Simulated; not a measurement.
# O2S2La2Cu2, r2SCAN +U: a self-consistent calculation at fixed positions

Program: an electronic-structure code (development build), plane waves with its own PAW datasets. The cell matches entry 1532334 of the Crystallography Open Database, at 1.041 times its volume per atom.

## Input

Lengths are in Å, energies in eV and positions fractional. Keys for the starting density, mixing and convergence are left out.

```yaml
crystal:
  lattice:
    - [4.04985847, 0.0, 0.0]
    - [0.0, 4.04985847, 0.0]
    - [0.0, 0.0, 8.63168871]
  atoms:
    - { symbol: O, position: [0.25, 0.75, 0.0] }
    - { symbol: O, position: [0.75, 0.25, 0.0] }
    - { symbol: S, position: [0.25, 0.25, 0.661] }
    - { symbol: S, position: [0.75, 0.75, 0.339] }
    - { symbol: La, position: [0.25, 0.25, 0.1478] }
    - { symbol: La, position: [0.75, 0.75, 0.8522] }
    - { symbol: Cu, position: [0.25, 0.75, 0.5] }
    - { symbol: Cu, position: [0.75, 0.25, 0.5] }
kpoints:
  mp_grid: { grid: [5, 5, 2], shift: [0.5, 0.5, 0.5] }
magnetization:
  spin_polarized: false
scf:
  occupations: { method: gaussian, width: 0.1442 }
hamiltonian:
  pseudopotentials: { kind: paw }
  xc: r2scan
  hubbard:
    projectors: all-electron-ortho-atomic
    sites: [{ species: Cu, l: d, u: 4.01, j: 0.89 }]
basis:
  ecutwfc: 500
```

## Result

- Free energy: -28753.0125 eV per cell, -3594.1266 eV per atom (its zero depends on the PAW datasets)
- Energy extrapolated to zero smearing: -28753.0125 eV per cell
- Valence electrons: 84
- k-points at the start of the run: 6
- Spin: not polarised

Electrons near each atom are the smooth valence density's integral over a sphere (radii in Å: O 0.95, S 1.32, La 1.40, Cu 1.40). The spheres may overlap, only waves up to 11 Å⁻¹ are summed, and the values aren't ionic charges.

| Atom | Electrons |
|---|---|
| O 1 | 5.74 |
| O 2 | 5.74 |
| S 3 | 5.40 |
| S 4 | 5.40 |
| La 5 | 8.24 |
| La 6 | 8.24 |
| Cu 7 | 18.49 |
| Cu 8 | 18.49 |

Eigenvalues of the Hubbard occupation matrices (for one spin):

- Cu 7 3d: 0.98 0.98 0.98 0.99 0.99
- Cu 8 3d: 0.98 0.98 0.98 0.99 0.99

Long-wave Fourier components of the smooth valence density, as its integral over the cell times exp(-iG·r), in electrons:

| h k l | d, Å | Re | Im |
|---|---|---|---|
| 0 0 1 | 8.632 | -19.3 | 0.00 |
| 0 0 2 | 4.316 | 36.7 | 0.00 |
| 0 1 1 | 3.666 | -2.54 | 0.00 |
| 0 1 -1 | 3.666 | 2.54 | 0.00 |
| 1 0 1 | 3.666 | -2.54 | 0.00 |
| 1 0 -1 | 3.666 | 2.54 | 0.00 |
| 0 1 2 | 2.953 | -12.1 | 0.00 |
| 0 1 -2 | 2.953 | 12.1 | 0.00 |
| 1 0 2 | 2.953 | -12.1 | 0.00 |
| 1 0 -2 | 2.953 | 12.1 | 0.00 |
| 0 0 3 | 2.877 | -22.0 | 0.00 |
| 1 1 0 | 2.864 | 25.3 | 0.00 |
| 1 -1 0 | 2.864 | -25.3 | 0.00 |
| 1 1 1 | 2.718 | -21.1 | 0.00 |

This state isn't known to be the ground state.
